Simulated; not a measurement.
# SeSc, a composed functional: a self-consistent calculation at fixed positions

Program: an electronic-structure code (development build), plane waves with its own PAW datasets. The cell is a known structure type with other elements put in, at an estimated volume. It was generated, and needn't be a real material.

## Input

Lengths are in Å, energies in eV and positions fractional. Keys for the starting density, mixing and convergence are left out.

```yaml
crystal:
  lattice:
    - [0.0, 2.772763, 2.772763]
    - [2.772763, 0.0, 2.772763]
    - [2.772763, 2.772763, 0.0]
  atoms:
    - { symbol: Se, position: [0.5, 0.5, 0.5] }
    - { symbol: Sc, position: [0.0, 0.0, 0.0] }
kpoints:
  mp_grid: { grid: [3, 3, 3], shift: [0, 0, 0] }
magnetization:
  spin_polarized: false
scf:
  occupations: { method: fermi_dirac }
hamiltonian:
  pseudopotentials: { kind: paw }
  xc:
    exchange: hjs_pbesol
    correlation: pbesol
    exx: { coeff: 0.21, omega: 0.209 }
basis:
  ecutwfc: 420
```

## Result

The hybrid ran on the mesh above. Its free energy and density were then corrected to a 6×6×6 mesh, by adding the change that a PBEsol run showed between the two meshes.

- Free energy: -7557.0072 eV per cell, -3778.5036 eV per atom (its zero depends on the PAW datasets)
- Valence electrons: 27
- k-points at the start of the run: 4
- Spin: not polarised

Electrons near each atom are the smooth valence density's integral over a sphere (radii in Å: Se 1.40, Sc 1.40). The spheres may overlap, only waves up to 11 Å⁻¹ are summed, and the values aren't ionic charges.

| Atom | Electrons |
|---|---|
| Se 1 | 15.20 |
| Sc 2 | 9.45 |

Long-wave Fourier components of the smooth valence density, as its integral over the cell times exp(-iG·r), in electrons:

| h k l | d, Å | Re | Im |
|---|---|---|---|
| 0 0 1 | 3.202 | -4.77 | 0.00 |
| 0 1 0 | 3.202 | -4.77 | 0.00 |
| 1 0 0 | 3.202 | -4.77 | 0.00 |
| 1 1 1 | 3.202 | -4.77 | 0.00 |
| 0 1 1 | 2.773 | 16.1 | 0.00 |
| 1 0 1 | 2.773 | 16.1 | 0.00 |
| 1 1 0 | 2.773 | 16.1 | 0.00 |
| 0 1 -1 | 1.961 | 11.6 | 0.00 |
| 1 0 -1 | 1.961 | 11.6 | 0.00 |
| 1 1 2 | 1.961 | 11.6 | 0.00 |
| 1 2 1 | 1.961 | 11.6 | 0.00 |
| 1 -1 0 | 1.961 | 11.6 | 0.00 |
| 2 1 1 | 1.961 | 11.6 | 0.00 |
| 0 1 2 | 1.672 | -3.31 | 0.00 |

This state isn't known to be the ground state.
